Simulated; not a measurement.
# HgLi3, ωPBEh: a self-consistent calculation at fixed positions

Program: an electronic-structure code (development build), plane waves with its own PAW datasets. The cell is a known structure type with other elements put in, at an estimated volume. It was generated, and needn't be a real material.

## Input

Lengths are in Å, energies in eV and positions fractional. Keys for the starting density, mixing and convergence are left out.

```yaml
crystal:
  lattice:
    - [0.0, 3.273856, 3.273856]
    - [3.273856, 0.0, 3.273856]
    - [3.273856, 3.273856, 0.0]
  atoms:
    - { symbol: Hg, position: [0.0, 0.0, 0.0] }
    - { symbol: Li, position: [0.5, 0.5, 0.5] }
    - { symbol: Li, position: [0.25, 0.25, 0.25] }
    - { symbol: Li, position: [0.75, 0.75, 0.75] }
kpoints:
  mp_grid: { grid: [3, 3, 3], shift: [0, 0, 0] }
magnetization:
  spin_polarized: false
scf:
  occupations: { method: methfessel_paxton, width: 0.132 }
hamiltonian:
  pseudopotentials: { kind: paw }
  xc: wpbeh
basis:
  ecutwfc: 420
```

## Result

The hybrid ran on the mesh above. Its free energy and density were then corrected to a 5×5×5 mesh, by adding the change that a PBE run showed between the two meshes.

- Free energy: -14420.5703 eV per cell, -3605.1426 eV per atom (its zero depends on the PAW datasets)
- Valence electrons: 29
- k-points at the start of the run: 4
- Spin: not polarised

Electrons near each atom are the smooth valence density's integral over a sphere (radii in Å: Hg 1.40, Li 1.40). The spheres may overlap, only waves up to 11 Å⁻¹ are summed, and the values aren't ionic charges.

| Atom | Electrons |
|---|---|
| Hg 1 | 18.60 |
| Li 2 | 2.56 |
| Li 3 | 2.68 |
| Li 4 | 2.68 |

Long-wave Fourier components of the smooth valence density, as its integral over the cell times exp(-iG·r), in electrons:

| h k l | d, Å | Re | Im |
|---|---|---|---|
| 0 0 1 | 3.780 | 12.6 | 0.00 |
| 0 1 0 | 3.780 | 12.6 | 0.00 |
| 1 0 0 | 3.780 | 12.6 | 0.00 |
| 1 1 1 | 3.780 | 12.6 | 0.00 |
| 0 1 1 | 3.274 | 11.4 | 0.00 |
| 1 0 1 | 3.274 | 11.4 | 0.00 |
| 1 1 0 | 3.274 | 11.4 | 0.00 |
| 0 1 -1 | 2.315 | 14.3 | 0.00 |
| 1 0 -1 | 2.315 | 14.3 | 0.00 |
| 1 1 2 | 2.315 | 14.3 | 0.00 |
| 1 2 1 | 2.315 | 14.3 | 0.00 |
| 1 -1 0 | 2.315 | 14.3 | 0.00 |
| 2 1 1 | 2.315 | 14.3 | 0.00 |
| 0 1 2 | 1.974 | 6.09 | 0.00 |

This state isn't known to be the ground state.
